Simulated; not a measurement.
# Si4Tb2Pd2, a composed functional +U: a self-consistent calculation at fixed positions

Program: an electronic-structure code (development build), plane waves with its own PAW datasets. The cell is a known structure type with other elements put in, then strained and with its atoms displaced. It was generated, and needn't be a real material.

## Input

Lengths are in Å, energies in eV and positions fractional. Keys for the starting density, mixing and convergence are left out.

```yaml
crystal:
  lattice:
    - [4.088359, 0.0008, -0.001509]
    - [2.042536, -8.377996, 0.002012]
    - [0.001496, 0.001337, -4.061363]
  atoms:
    - { symbol: Si, position: [0.743658, 0.501234, 0.750277] }
    - { symbol: Si, position: [0.244799, 0.49934, 0.246992] }
    - { symbol: Tb, position: [0.124026, 0.778624, 0.752276] }
    - { symbol: Tb, position: [0.895655, 0.210303, 0.261092] }
    - { symbol: Pd, position: [0.328112, 0.355645, 0.741368] }
    - { symbol: Pd, position: [0.667618, 0.647624, 0.2451] }
    - { symbol: Si, position: [0.456777, 0.089751, 0.747754] }
    - { symbol: Si, position: [0.552646, 0.917076, 0.257985] }
kpoints:
  mp_grid: { grid: [5, 2, 5], shift: [0.5, 0.5, 0.0] }
magnetization:
  spin_polarized: false
scf:
  occupations: { method: gaussian, width: 0.0941 }
hamiltonian:
  pseudopotentials: { kind: paw }
  xc: { exchange: b88, correlation: none }
  hubbard:
    projectors: all-electron-ortho-atomic
    sites:
      - { species: Pd, l: d, u_eff: 2.38 }
      - { species: Tb, l: f, u_eff: 6.86 }
basis:
  ecutwfc: 420
```

## Result

- Free energy: -36073.5479 eV per cell, -4509.1935 eV per atom (its zero depends on the PAW datasets)
- Energy extrapolated to zero smearing: -36073.5410 eV per cell
- Valence electrons: 90
- k-points at the start of the run: 25
- Spin: not polarised

Electrons near each atom are the smooth valence density's integral over a sphere (radii in Å: Si 1.40, Tb 1.40, Pd 1.40). The spheres may overlap, only waves up to 11 Å⁻¹ are summed, and the values aren't ionic charges.

| Atom | Electrons |
|---|---|
| Si 1 | 3.86 |
| Si 2 | 3.86 |
| Tb 3 | 16.76 |
| Tb 4 | 16.75 |
| Pd 5 | 18.02 |
| Pd 6 | 18.00 |
| Si 7 | 3.66 |
| Si 8 | 3.62 |

Eigenvalues of the Hubbard occupation matrices (for one spin):

- Tb 3 4f: 0.01 0.02 0.03 1.00 1.00 1.00 1.00
- Tb 4 4f: 0.01 0.02 0.03 1.00 1.00 1.00 1.00
- Pd 5 4d: 0.89 0.92 0.93 0.93 0.96
- Pd 6 4d: 0.89 0.93 0.93 0.93 0.95

Long-wave Fourier components of the smooth valence density, as its integral over the cell times exp(-iG·r), in electrons:

| h k l | d, Å | Re | Im |
|---|---|---|---|
| 0 1 0 | 8.378 | -14.1 | 0.36 |
| 0 2 0 | 4.189 | -27.1 | -1.77 |
| 0 0 1 | 4.061 | -1.21 | 0.01 |
| 1 0 0 | 3.972 | 3.53 | -1.36 |
| 1 1 0 | 3.971 | 7.16 | -0.44 |
| 0 1 -1 | 3.656 | 2.55 | 3.10 |
| 0 1 1 | 3.654 | -2.81 | 0.81 |
| 1 -1 0 | 3.300 | 11.1 | 1.76 |
| 1 2 0 | 3.298 | 12.2 | -0.10 |
| 0 2 -1 | 2.917 | 30.0 | -0.25 |
| 0 2 1 | 2.915 | -28.8 | -0.85 |
| 1 0 1 | 2.841 | 32.2 | -0.47 |
| 1 1 1 | 2.840 | -32.3 | 0.13 |
| 1 1 -1 | 2.839 | 31.6 | -0.70 |

This state isn't known to be the ground state.
